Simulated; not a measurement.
# HgPd, a composed functional: a self-consistent calculation at fixed positions

Program: an electronic-structure code (development build), plane waves with its own PAW datasets. The cell matches entry 9004221 of the Crystallography Open Database, at 0.994 times its volume per atom.

## Input

Lengths are in Å, energies in eV and positions fractional. Keys for the starting density, mixing and convergence are left out.

```yaml
crystal:
  lattice:
    - [3.020304, 0.0, 0.0]
    - [0.0, 3.020304, 0.0]
    - [0.0, 0.0, 3.695031]
  atoms:
    - { symbol: Hg, position: [0.0, 0.0, 0.0] }
    - { symbol: Pd, position: [0.5, 0.5, 0.5] }
kpoints:
  mp_grid: { grid: [4, 4, 4], shift: [0, 0, 0] }
magnetization:
  spin_polarized: false
scf:
  occupations: { method: fermi_dirac }
hamiltonian:
  pseudopotentials: { kind: paw }
  xc:
    exchange: pbe
    correlation: pbe
    exx: { coeff: 0.424, omega: 0.335 }
basis:
  ecutwfc: 420
```

## Result

The hybrid ran on the mesh above. Its free energy and density were then corrected to a 6×6×5 mesh, by adding the change that a PBE run showed between the two meshes.

- Free energy: -20796.8361 eV per cell, -10398.4180 eV per atom (its zero depends on the PAW datasets)
- Valence electrons: 38
- k-points at the start of the run: 18
- Spin: not polarised

Electrons near each atom are the smooth valence density's integral over a sphere (radii in Å: Hg 1.40, Pd 1.40). The spheres may overlap, only waves up to 11 Å⁻¹ are summed, and the values aren't ionic charges.

| Atom | Electrons |
|---|---|
| Hg 1 | 18.72 |
| Pd 2 | 17.38 |

Long-wave Fourier components of the smooth valence density, as its integral over the cell times exp(-iG·r), in electrons:

| h k l | d, Å | Re | Im |
|---|---|---|---|
| 0 0 1 | 3.695 | 0.98 | 0.00 |
| 0 1 0 | 3.020 | 0.79 | 0.00 |
| 1 0 0 | 3.020 | 0.79 | 0.00 |
| 0 1 1 | 2.338 | 18.9 | 0.00 |
| 0 1 -1 | 2.338 | 18.9 | 0.00 |
| 1 0 1 | 2.338 | 18.9 | 0.00 |
| 1 0 -1 | 2.338 | 18.9 | 0.00 |
| 1 1 0 | 2.136 | 16.8 | 0.00 |
| 1 -1 0 | 2.136 | 16.8 | 0.00 |
| 1 1 1 | 1.849 | 0.26 | 0.00 |
| 1 1 -1 | 1.849 | 0.26 | 0.00 |
| 1 -1 1 | 1.849 | 0.26 | 0.00 |
| 1 -1 -1 | 1.849 | 0.26 | 0.00 |
| 0 0 2 | 1.847 | 13.3 | 0.00 |

This state isn't known to be the ground state.
